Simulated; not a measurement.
# Nb2Ru2, r2SCAN: a self-consistent calculation at fixed positions

Program: an electronic-structure code (development build), plane waves with its own PAW datasets. The cell is strained, with displaced atoms. It was generated, and needn't be a real material.

## Input

Lengths are in Å, energies in eV and positions fractional. Keys for the starting density, mixing and convergence are left out.

```yaml
crystal:
  lattice:
    - [6.013128, 0.004082, 0.001545]
    - [0.002041, 3.00083, 0.00388]
    - [0.000871, 0.004372, 3.390352]
  atoms:
    - { symbol: Nb, position: [0.003024, 0.987481, 0.005666] }
    - { symbol: Nb, position: [0.498972, 0.998115, 0.993105] }
    - { symbol: Ru, position: [0.245978, 0.494557, 0.498864] }
    - { symbol: Ru, position: [0.748941, 0.498221, 0.502138] }
kpoints:
  mp_grid: { grid: [3, 6, 5], shift: [0.5, 0.0, 0.5] }
magnetization:
  spin_polarized: false
scf:
  occupations: { method: methfessel_paxton, width: 0.0216 }
  lower_state_search: "off"
hamiltonian:
  pseudopotentials: { kind: paw }
  xc: r2scan
basis:
  ecutwfc: 500
```

## Result

- Free energy: -20909.6247 eV per cell, -5227.4062 eV per atom (its zero depends on the PAW datasets)
- Energy extrapolated to zero smearing: -20909.6247 eV per cell
- Valence electrons: 58
- k-points at the start of the run: 46
- Spin: not polarised

Electrons near each atom are the smooth valence density's integral over a sphere (radii in Å: Nb 1.40, Ru 1.40). The spheres may overlap, only waves up to 11 Å⁻¹ are summed, and the values aren't ionic charges.

| Atom | Electrons |
|---|---|
| Nb 1 | 11.55 |
| Nb 2 | 11.52 |
| Ru 3 | 15.47 |
| Ru 4 | 15.44 |

Long-wave Fourier components of the smooth valence density, as its integral over the cell times exp(-iG·r), in electrons:

| h k l | d, Å | Re | Im |
|---|---|---|---|
| 1 0 0 | 6.013 | 0.26 | -0.27 |
| 0 0 1 | 3.390 | -6.12 | 0.13 |
| 2 0 0 | 3.007 | -5.82 | -0.80 |
| 0 1 0 | 3.001 | -5.89 | 0.18 |
| 1 0 1 | 2.954 | -0.38 | -0.70 |
| 1 0 -1 | 2.953 | 0.03 | 0.35 |
| 1 1 0 | 2.687 | -0.37 | 0.23 |
| 1 -1 0 | 2.684 | 0.01 | -0.55 |
| 2 0 1 | 2.250 | 22.8 | 0.32 |
| 0 1 1 | 2.250 | 22.8 | 0.71 |
| 2 0 -1 | 2.249 | 22.8 | 0.33 |
| 0 1 -1 | 2.244 | 22.7 | 0.73 |
| 2 1 0 | 2.125 | 20.9 | 0.96 |
| 2 -1 0 | 2.123 | 20.8 | -0.35 |

This state isn't known to be the ground state.
